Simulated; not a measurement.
# O6K8Na, r2SCAN: a self-consistent calculation at fixed positions

Program: an electronic-structure code (development build), plane waves with its own PAW datasets. The system is an isolated atom, molecule or cluster in a periodic box.

## Input

Lengths are in Å, energies in eV and positions fractional. Keys for the starting density, mixing and convergence are left out.

```yaml
crystal:
  lattice:
    - [15.855625, 0.0, 0.0]
    - [0.0, 16.278627, 0.0]
    - [0.0, 0.0, 16.996034]
  atoms:
    - { symbol: O, position: [0.493266622, 0.377368525, 0.439578482] }
    - { symbol: K, position: [0.683096065, 0.421575488, 0.432050319] }
    - { symbol: K, position: [0.533545445, 0.308669154, 0.583602521] }
    - { symbol: O, position: [0.412539614, 0.431526815, 0.589519951] }
    - { symbol: K, position: [0.516614156, 0.520577951, 0.704359866] }
    - { symbol: O, position: [0.610564423, 0.474705451, 0.575378691] }
    - { symbol: K, position: [0.471374775, 0.469267691, 0.295640134] }
    - { symbol: O, position: [0.376766775, 0.526291029, 0.440024957] }
    - { symbol: K, position: [0.466575907, 0.691330846, 0.422942226] }
    - { symbol: O, position: [0.580699528, 0.566941501, 0.416066541] }
    - { symbol: K, position: [0.316903935, 0.5798394, 0.574688366] }
    - { symbol: K, position: [0.320520265, 0.363400332, 0.453628897] }
    - { symbol: K, position: [0.671872876, 0.62778292, 0.549349395] }
    - { symbol: Na, position: [0.504201623, 0.498857846, 0.507553746] }
    - { symbol: O, position: [0.494308138, 0.61527203, 0.565922042] }
kpoints:
  mp_grid: { grid: [1, 1, 1], shift: [0.0, 0.0, 0.0] }
magnetization:
  spin_polarized: true
scf:
  occupations: { method: fermi_dirac, width: 0.0412 }
hamiltonian:
  pseudopotentials: { kind: paw }
  xc: r2scan
basis:
  ecutwfc: 500
```

## Result

- Free energy: -17231.8179 eV per cell, -1148.7879 eV per atom (its zero depends on the PAW datasets)
- Energy extrapolated to zero smearing: -17231.8000 eV per cell
- Valence electrons: 117
- k-points at the start of the run: 1
- Spin: collinear
- Total spin moment of the cell: about 3.0 μB

Electrons near each atom are the smooth valence density's integral over a sphere (radii in Å: O 0.95, K 1.40, Na 1.40). The spheres may overlap, only waves up to 11 Å⁻¹ are summed, and the values aren't ionic charges. The spin moments are the program's own, from other spheres that don't overlap.

| Atom | Electrons | Spin moment, μB |
|---|---|---|
| O 1 | 5.40 | 0.65 |
| K 2 | 7.81 | -0.01 |
| K 3 | 7.83 | -0.01 |
| O 4 | 5.40 | 0.63 |
| K 5 | 7.82 | -0.01 |
| O 6 | 5.44 | 0.54 |
| K 7 | 7.80 | -0.01 |
| O 8 | 5.39 | 0.66 |
| K 9 | 7.82 | -0.01 |
| O 10 | 5.39 | 0.72 |
| K 11 | 7.84 | -0.01 |
| K 12 | 7.82 | -0.01 |
| K 13 | 7.83 | -0.01 |
| Na 14 | 8.76 | 0.01 |
| O 15 | 5.43 | 0.51 |

Long-wave Fourier components of the smooth valence density, as its integral over the cell times exp(-iG·r), in electrons:

| h k l | d, Å | Re | Im |
|---|---|---|---|
| 0 0 1 | 16.996 | -94.2 | 1.96 |
| 0 1 0 | 16.279 | -91.6 | -1.23 |
| 1 0 0 | 15.856 | -89.8 | -1.48 |
| 0 1 1 | 11.756 | 70.2 | -1.29 |
| 0 1 -1 | 11.756 | 74.1 | 2.54 |
| 1 0 1 | 11.594 | 68.4 | -0.82 |
| 1 0 -1 | 11.594 | 72.1 | 3.00 |
| 1 1 0 | 11.358 | 67.9 | 1.63 |
| 1 -1 0 | 11.358 | 72.2 | 0.36 |
| 1 1 1 | 9.444 | -51.8 | 1.45 |
| 1 1 -1 | 9.444 | -50.3 | -2.92 |
| 1 -1 1 | 9.444 | -53.8 | 0.88 |
| 1 -1 -1 | 9.444 | -57.1 | -1.83 |
| 0 0 2 | 8.498 | 49.1 | -3.30 |

This state isn't known to be the ground state.
